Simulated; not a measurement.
# CoAg3N, PBE with spin-orbit coupling: a self-consistent calculation at fixed positions

Program: an electronic-structure code (development build), plane waves with its own PAW datasets. The cell is a known structure type with other elements put in, then strained and with its atoms displaced. It was generated, and needn't be a real material.

## Input

Lengths are in Å, energies in eV and positions fractional. Keys for the starting density, mixing and convergence are left out.

```yaml
crystal:
  lattice:
    - [4.083845, -0.024962, -0.003494]
    - [-0.024962, 4.099892, 0.034919]
    - [-0.003494, 0.034919, 4.11258]
  atoms:
    - { symbol: Co, position: [0.028789, 0.979077, 0.006668], spin: 3, spin_axis: [-0.07216, 0.93049, 0.35914] }
    - { symbol: Ag, position: [0.014197, 0.507205, 0.489829] }
    - { symbol: Ag, position: [0.512243, 0.024275, 0.56571] }
    - { symbol: Ag, position: [0.525534, 0.495714, 0.956001] }
    - { symbol: "N", position: [0.514825, 0.506192, 0.484775] }
kpoints:
  mp_grid: { grid: [5, 5, 5], shift: [0.5, 0.5, 0.5] }
magnetization:
  noncollinear: true
  spin_orbit: true
scf:
  occupations: { method: fermi_dirac }
hamiltonian:
  pseudopotentials: { kind: paw_fr }
  xc: pbe
basis:
  ecutwfc: 420
```

## Result

- Free energy: -28283.2552 eV per cell, -5656.6510 eV per atom (its zero depends on the PAW datasets)
- Energy extrapolated to zero smearing: -28283.1973 eV per cell
- Valence electrons: 79
- k-points at the start of the run: 125
- Spin: spinor wavefunctions
- Total spin moment of the cell: about (-0.1, 1.4, 0.5) μB

Electrons near each atom are the smooth valence density's integral over a sphere (radii in Å: Co 1.39, Ag 1.40, N 1.02). The spheres may overlap, only waves up to 11 Å⁻¹ are summed, and the values aren't ionic charges. The spin moments are the program's own, under a smooth weight round each atom that overlaps its neighbours', so an atom can show some of a neighbour's spin and they needn't add up to the total.

| Atom | Electrons | Spin moment (x, y, z), μB |
|---|---|---|
| Co 1 | 16.22 | -0.11, 1.39, 0.54 |
| Ag 2 | 18.44 | 0.00, -0.01, -0.01 |
| Ag 3 | 18.49 | 0.00, -0.01, 0.00 |
| Ag 4 | 18.53 | 0.00, -0.01, -0.01 |
| N 5 | 5.07 | 0.00, 0.00, 0.00 |

Long-wave Fourier components of the smooth valence density, as its integral over the cell times exp(-iG·r), in electrons:

| h k l | d, Å | Re | Im |
|---|---|---|---|
| 0 0 1 | 4.112 | -4.00 | 8.21 |
| 0 1 0 | 4.099 | -4.99 | 0.03 |
| 1 0 0 | 4.084 | -4.76 | 0.01 |
| 0 1 1 | 2.928 | 5.76 | 4.50 |
| 1 -1 0 | 2.911 | 2.52 | -6.68 |
| 1 0 -1 | 2.900 | 3.73 | 8.78 |
| 1 0 1 | 2.895 | 1.64 | -9.59 |
| 0 1 -1 | 2.879 | 3.81 | 0.20 |
| 1 1 0 | 2.876 | 3.57 | 1.76 |
| 1 -1 -1 | 2.391 | 36.6 | -3.43 |
| 1 1 1 | 2.369 | 36.7 | -6.29 |
| 1 -1 1 | 2.361 | 37.5 | -6.17 |
| 1 1 -1 | 2.345 | 37.4 | -3.66 |
| 0 0 2 | 2.056 | 33.7 | -1.04 |

This state isn't known to be the ground state.
